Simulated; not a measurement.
# In8Co4, r2SCAN: a self-consistent calculation at fixed positions

Program: an electronic-structure code (development build), plane waves with its own PAW datasets. The cell is strained, with displaced atoms. It was generated, and needn't be a real material.

## Input

Lengths are in Å, energies in eV and positions fractional. Keys for the starting density, mixing and convergence are left out.

```yaml
crystal:
  lattice:
    - [-4.763837, 0.062217, 2.665669]
    - [-0.042872, 0.020486, 5.255026]
    - [-0.120089, 9.444019, 2.66212]
  atoms:
    - { symbol: In, position: [0.748606, 0.553509, 0.416317] }
    - { symbol: In, position: [0.763933, 0.703989, 0.0739] }
    - { symbol: In, position: [0.264275, 0.441366, 0.574743] }
    - { symbol: In, position: [0.245759, 0.274961, 0.935374] }
    - { symbol: In, position: [0.059514, 0.971019, 0.242957] }
    - { symbol: In, position: [0.423728, 0.289249, 0.24989] }
    - { symbol: In, position: [0.939582, 0.03007, 0.74016] }
    - { symbol: In, position: [0.579477, 0.719523, 0.742493] }
    - { symbol: Co, position: [0.744906, 0.273239, 0.993742] }
    - { symbol: Co, position: [0.730619, 0.01007, 0.508762] }
    - { symbol: Co, position: [0.248289, 0.738777, 0.002617] }
    - { symbol: Co, position: [0.239311, 0.015667, 0.488282] }
kpoints:
  mp_grid: { grid: [4, 4, 2], shift: [0.5, 0.5, 0.0] }
magnetization:
  spin_polarized: false
scf:
  occupations: { method: fermi_dirac }
  lower_state_search: "off"
hamiltonian:
  pseudopotentials: { kind: paw }
  xc: r2scan
basis:
  ecutwfc: 500
```

## Result

- Free energy: -65418.9922 eV per cell, -5451.5827 eV per atom (its zero depends on the PAW datasets)
- Energy extrapolated to zero smearing: -65418.8272 eV per cell
- Valence electrons: 172
- k-points at the start of the run: 16
- Spin: not polarised

Electrons near each atom are the smooth valence density's integral over a sphere (radii in Å: In 1.40, Co 1.39). The spheres may overlap, only waves up to 11 Å⁻¹ are summed, and the values aren't ionic charges.

| Atom | Electrons |
|---|---|
| In 1 | 11.47 |
| In 2 | 11.50 |
| In 3 | 11.50 |
| In 4 | 11.50 |
| In 5 | 11.45 |
| In 6 | 11.47 |
| In 7 | 11.44 |
| In 8 | 11.47 |
| Co 9 | 16.57 |
| Co 10 | 16.61 |
| Co 11 | 16.58 |
| Co 12 | 16.57 |

Long-wave Fourier components of the smooth valence density, as its integral over the cell times exp(-iG·r), in electrons:

| h k l | d, Å | Re | Im |
|---|---|---|---|
| 0 0 1 | 9.432 | -0.04 | -1.20 |
| 1 0 0 | 4.741 | -0.01 | 0.17 |
| 0 0 2 | 4.716 | 43.4 | -2.02 |
| 1 1 1 | 4.512 | 21.3 | -0.76 |
| 1 1 0 | 4.477 | 16.9 | -0.88 |
| 0 1 0 | 4.441 | 18.5 | -2.79 |
| 0 1 1 | 4.433 | -23.8 | 3.45 |
| 1 0 1 | 4.273 | 1.02 | -1.34 |
| 1 0 -1 | 4.200 | 4.09 | 0.15 |
| 1 1 2 | 3.757 | 14.6 | -0.88 |
| 0 1 -1 | 3.701 | -16.5 | 0.81 |
| 1 1 -1 | 3.697 | 15.0 | -1.51 |
| 0 1 2 | 3.687 | 9.93 | -4.36 |
| 1 0 2 | 3.380 | -0.43 | -2.29 |

This state isn't known to be the ground state.
